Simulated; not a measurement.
# C2SbN2As2, r2SCAN0: a self-consistent calculation at fixed positions

Program: an electronic-structure code (development build), plane waves with its own PAW datasets. The cell is a known structure type with other elements put in, at an estimated volume. It was generated, and needn't be a real material.

## Input

Lengths are in Å, energies in eV and positions fractional. Keys for the starting density, mixing and convergence are left out.

```yaml
crystal:
  lattice:
    - [0.0, 4.103555, 0.0]
    - [5.52183, -2.051778, 0.0]
    - [0.601188, 0.0, -6.505282]
  atoms:
    - { symbol: C, position: [0.2597, 0.5194, 0.7739] }
    - { symbol: C, position: [0.7403, 0.4806, 0.2261] }
    - { symbol: Sb, position: [0.0, 0.0, 0.0] }
    - { symbol: "N", position: [0.358, 0.716, 0.8362] }
    - { symbol: "N", position: [0.642, 0.284, 0.1638] }
    - { symbol: As, position: [0.1269, 0.2538, 0.6778] }
    - { symbol: As, position: [0.8731, 0.7462, 0.3222] }
kpoints:
  mp_grid: { grid: [3, 2, 2], shift: [0, 0, 0] }
magnetization:
  spin_polarized: false
scf:
  occupations: { method: fermi_dirac }
hamiltonian:
  pseudopotentials: { kind: paw }
  xc: r2scan0
basis:
  ecutwfc: 500
```

## Result

The hybrid ran on the mesh above. Its free energy and density were then corrected to a 5×4×3 mesh, by adding the change that an r2SCAN run showed between the two meshes.

- Free energy: -17490.2248 eV per cell, -2498.6035 eV per atom (its zero depends on the PAW datasets)
- Valence electrons: 63
- k-points at the start of the run: 8
- Spin: not polarised

Electrons near each atom are the smooth valence density's integral over a sphere (radii in Å: C 1.06, Sb 1.40, N 1.02, As 1.40). The spheres may overlap, only waves up to 11 Å⁻¹ are summed, and the values aren't ionic charges.

| Atom | Electrons |
|---|---|
| C 1 | 4.89 |
| C 2 | 4.89 |
| Sb 3 | 13.00 |
| N 4 | 5.22 |
| N 5 | 5.22 |
| As 6 | 14.69 |
| As 7 | 14.69 |

Long-wave Fourier components of the smooth valence density, as its integral over the cell times exp(-iG·r), in electrons:

| h k l | d, Å | Re | Im |
|---|---|---|---|
| 0 0 1 | 6.505 | 6.87 | 0.00 |
| 0 1 0 | 5.498 | 3.25 | 0.00 |
| 0 1 1 | 4.404 | 23.8 | 0.00 |
| 0 1 -1 | 4.021 | -4.68 | 0.00 |
| 1 0 0 | 3.845 | 21.1 | 0.00 |
| 1 -1 0 | 3.845 | 21.0 | 0.00 |
| 1 0 1 | 3.357 | 24.2 | 0.00 |
| 1 -1 -1 | 3.357 | 24.1 | 0.00 |
| 1 0 -1 | 3.264 | -22.6 | 0.00 |
| 1 -1 1 | 3.264 | -22.6 | 0.00 |
| 0 0 2 | 3.253 | -11.8 | 0.00 |
| 0 1 2 | 2.920 | -7.64 | 0.00 |
| 0 2 0 | 2.749 | -12.7 | 0.00 |
| 1 1 0 | 2.734 | 0.67 | 0.00 |

This state isn't known to be the ground state.
